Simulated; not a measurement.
# CeB6, PBE: a self-consistent calculation at fixed positions

Program: an electronic-structure code (development build), plane waves with its own PAW datasets. The cell is strained, with displaced atoms. It was generated, and needn't be a real material.

## Input

Lengths are in Å, energies in eV and positions fractional. Keys for the starting density, mixing and convergence are left out.

```yaml
crystal:
  lattice:
    - [4.081124, 0.009934, -0.01135]
    - [0.009934, 4.0871, 0.006036]
    - [-0.01135, 0.006036, 4.085289]
  atoms:
    - { symbol: Ce, position: [0.476938, 0.51742, 0.502232], spin: 1.0 }
    - { symbol: B, position: [0.981435, 0.977366, 0.327721], spin: 0.0 }
    - { symbol: B, position: [0.031432, 0.025048, 0.726289], spin: 0.0 }
    - { symbol: B, position: [0.321888, 0.034367, 0.997182], spin: 0.0 }
    - { symbol: B, position: [0.696473, 0.014791, 0.998432], spin: 0.0 }
    - { symbol: B, position: [0.995607, 0.323492, 0.055385], spin: 0.0 }
    - { symbol: B, position: [0.021481, 0.708216, 0.992134], spin: 0.0 }
kpoints:
  mp_grid: { grid: [5, 5, 5], shift: [0.5, 0.5, 0.5] }
magnetization:
  spin_polarized: true
scf:
  occupations: { method: fermi_dirac }
hamiltonian:
  pseudopotentials: { kind: paw }
  xc: pbe
basis:
  ecutwfc: 420
```

## Result

- Free energy: -7513.8092 eV per cell, -1073.4013 eV per atom (its zero depends on the PAW datasets)
- Energy extrapolated to zero smearing: -7513.7330 eV per cell
- Valence electrons: 30
- k-points at the start of the run: 63
- Spin: collinear
- Total spin moment of the cell: about -0.2 μB

Electrons near each atom are the smooth valence density's integral over a sphere (radii in Å: Ce 1.40, B 1.15). The spheres may overlap, only waves up to 11 Å⁻¹ are summed, and the values aren't ionic charges. The spin moments are the program's own, from other spheres that don't overlap.

| Atom | Electrons | Spin moment, μB |
|---|---|---|
| Ce 1 | 9.34 | -0.21 |
| B 2 | 3.44 | 0.00 |
| B 3 | 3.75 | 0.00 |
| B 4 | 3.71 | 0.00 |
| B 5 | 3.66 | 0.00 |
| B 6 | 3.56 | 0.00 |
| B 7 | 3.64 | 0.00 |

Long-wave Fourier components of the smooth valence density, as the integral over the cell of the density times exp(-iG·r), in electrons:

| h k l | d, Å | Re | Im |
|---|---|---|---|
| 0 1 0 | 4.087 | -0.31 | 0.25 |
| 0 0 1 | 4.085 | -0.20 | -0.21 |
| 1 0 0 | 4.081 | -0.39 | -1.32 |
| 1 0 -1 | 2.895 | 4.48 | 0.83 |
| 1 1 0 | 2.895 | 4.88 | 0.43 |
| 0 1 1 | 2.894 | 5.05 | -0.41 |
| 0 1 -1 | 2.885 | 5.21 | -1.14 |
| 1 -1 0 | 2.881 | 4.69 | 0.82 |
| 1 0 1 | 2.879 | 5.32 | 0.20 |
| 1 1 -1 | 2.364 | -4.88 | -0.09 |
| 1 -1 -1 | 2.361 | -5.03 | -1.12 |
| 1 1 1 | 2.360 | -4.40 | 0.41 |
| 1 -1 1 | 2.348 | -4.21 | -0.52 |
| 0 2 0 | 2.043 | 3.10 | -0.59 |

This state isn't known to be the ground state. An open f shell has many self-consistent states, and a run often ends in a higher one.
